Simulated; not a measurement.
# Lu, PBE: a self-consistent calculation at fixed positions

Program: an electronic-structure code (development build), plane waves with its own PAW datasets. The system is an isolated atom, molecule or cluster in a periodic box.

## Input

Lengths are in Å, energies in eV and positions fractional. Keys for the starting density, mixing and convergence are left out.

```yaml
crystal:
  lattice:
    - [5.53748, 0.0, 0.0]
    - [0.0, 6.511812, 0.0]
    - [0.0, 0.0, 7.208339]
  atoms:
    - { symbol: Lu, position: [0.582181, 0.442308, 0.204488] }
kpoints:
  mp_grid: { grid: [1, 1, 1], shift: [0.0, 0.0, 0.0] }
magnetization:
  spin_polarized: false
scf:
  occupations: { method: fermi_dirac }
  lower_state_search: "off"
hamiltonian:
  pseudopotentials: { kind: paw }
  xc: pbe
basis:
  ecutwfc: 420
```

## Result

- Free energy: -14729.3737 eV per cell, -14729.3737 eV per atom (its zero depends on the PAW datasets)
- Energy extrapolated to zero smearing: -14729.2585 eV per cell
- Valence electrons: 25
- k-points at the start of the run: 1
- Spin: not polarised

Electrons near each atom are the smooth valence density's integral over a sphere (radii in Å: Lu 1.40). The spheres may overlap, only waves up to 11 Å⁻¹ are summed, and the values aren't ionic charges.

| Atom | Electrons |
|---|---|
| Lu 1 | 22.63 |

Long-wave Fourier components of the smooth valence density, as its integral over the cell times exp(-iG·r), in electrons:

| h k l | d, Å | Re | Im |
|---|---|---|---|
| 0 0 1 | 7.208 | 6.44 | -21.9 |
| 0 1 0 | 6.512 | -20.9 | -7.94 |
| 1 0 0 | 5.537 | -18.7 | 10.6 |
| 0 1 1 | 4.832 | -12.6 | 16.6 |
| 0 1 -1 | 4.832 | 1.60 | -20.8 |
| 1 0 1 | 4.391 | 4.60 | 19.6 |
| 1 0 -1 | 4.391 | -14.5 | -14.0 |
| 1 1 0 | 4.218 | 19.6 | -3.04 |
| 1 -1 0 | 4.218 | 12.7 | -15.3 |
| 1 1 1 | 3.641 | 2.47 | -18.6 |
| 1 1 -1 | 3.641 | 7.99 | 17.0 |
| 1 -1 1 | 3.641 | -10.5 | -15.6 |
| 1 -1 -1 | 3.641 | 17.2 | 7.41 |
| 0 0 2 | 3.604 | -16.0 | -10.3 |

This state isn't known to be the ground state.
